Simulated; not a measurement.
# Al8N9, PBEsol: a self-consistent calculation at fixed positions

Program: an electronic-structure code (development build), plane waves with its own PAW datasets. The cell is a slab in vacuum. It was generated, and needn't be a real material.

## Input

Lengths are in Å, energies in eV and positions fractional. Keys for the starting density, mixing and convergence are left out.

```yaml
crystal:
  lattice:
    - [9.37459516, 0.0, 0.0]
    - [-4.68729758, 8.11863756, 0.0]
    - [0.0, 0.0, 12.0]
  atoms:
    - { symbol: Al, position: [0.0, 0.333333333, 0.5] }
    - { symbol: Al, position: [0.0, 0.666666667, 0.5] }
    - { symbol: Al, position: [0.333333333, 0.0, 0.5] }
    - { symbol: Al, position: [0.333333333, 0.333333333, 0.5] }
    - { symbol: Al, position: [0.333333333, 0.666666667, 0.5] }
    - { symbol: Al, position: [0.666666667, 0.0, 0.5] }
    - { symbol: Al, position: [0.666666667, 0.333333333, 0.5] }
    - { symbol: Al, position: [0.666666667, 0.666666667, 0.5] }
    - { symbol: "N", position: [0.111111111, 0.222222222, 0.5], spin: 0.6667 }
    - { symbol: "N", position: [0.111111111, 0.555555556, 0.5] }
    - { symbol: "N", position: [0.111111111, 0.888888889, 0.5], spin: 0.6667 }
    - { symbol: "N", position: [0.444444444, 0.222222222, 0.5] }
    - { symbol: "N", position: [0.444444444, 0.555555556, 0.5] }
    - { symbol: "N", position: [0.444444444, 0.888888889, 0.5] }
    - { symbol: "N", position: [0.777777778, 0.222222222, 0.5] }
    - { symbol: "N", position: [0.777777778, 0.555555556, 0.5] }
    - { symbol: "N", position: [0.777777778, 0.888888889, 0.5], spin: 0.6667 }
kpoints:
  mp_grid: { grid: [3, 3, 1], shift: [0.0, 0.0, 0.0] }
magnetization:
  spin_polarized: true
scf:
  occupations: { method: fermi_dirac, width: 0.0176 }
hamiltonian:
  pseudopotentials: { kind: paw }
  xc: pbesol
basis:
  ecutwfc: 420
total_charge: -1
```

## Result

- Free energy: -7610.1621 eV per cell, -447.6566 eV per atom (its zero depends on the PAW datasets)
- Energy extrapolated to zero smearing: -7610.1620 eV per cell
- Valence electrons: 70
- k-points at the start of the run: 5 (the crystal's symmetry wasn't imposed)
- Spin: collinear
- Total spin moment of the cell: about 2.0 μB

Electrons near each atom are the smooth valence density's integral over a sphere (radii in Å: Al 1.40, N 1.02). The spheres may overlap, only waves up to 11 Å⁻¹ are summed, and the values aren't ionic charges. The spin moments are the program's own, from other spheres that don't overlap.

| Atom | Electrons | Spin moment, μB |
|---|---|---|
| Al 1 | 3.41 | 0.00 |
| Al 2 | 3.41 | 0.00 |
| Al 3 | 3.41 | 0.00 |
| Al 4 | 3.41 | 0.00 |
| Al 5 | 3.41 | 0.00 |
| Al 6 | 3.41 | 0.00 |
| Al 7 | 3.44 | 0.00 |
| Al 8 | 3.41 | 0.00 |
| N 9 | 4.76 | 0.42 |
| N 10 | 5.09 | 0.04 |
| N 11 | 4.76 | 0.42 |
| N 12 | 5.10 | 0.00 |
| N 13 | 5.09 | 0.04 |
| N 14 | 5.09 | 0.04 |
| N 15 | 5.10 | 0.00 |
| N 16 | 5.10 | 0.00 |
| N 17 | 4.76 | 0.42 |

Long-wave Fourier components of the smooth valence density, as its integral over the cell times exp(-iG·r), in electrons:

| h k l | d, Å | Re | Im |
|---|---|---|---|
| 0 0 1 | 12.000 | -66.6 | 0.00 |
| 0 1 0 | 8.119 | -2.05 | -0.01 |
| 1 0 0 | 8.119 | -2.05 | 0.01 |
| 1 -1 0 | 8.119 | -2.05 | -0.01 |
| 0 1 1 | 6.724 | 1.93 | 0.02 |
| 0 1 -1 | 6.724 | 1.93 | 0.02 |
| 1 0 1 | 6.724 | 1.93 | -0.02 |
| 1 0 -1 | 6.724 | 1.93 | -0.02 |
| 1 -1 1 | 6.724 | 1.93 | 0.02 |
| 1 -1 -1 | 6.724 | 1.93 | 0.02 |
| 0 0 2 | 6.000 | 57.7 | 0.00 |
| 0 1 2 | 4.825 | -1.60 | -0.04 |
| 0 1 -2 | 4.825 | -1.60 | -0.04 |
| 1 0 2 | 4.825 | -1.60 | 0.04 |

This state isn't known to be the ground state.
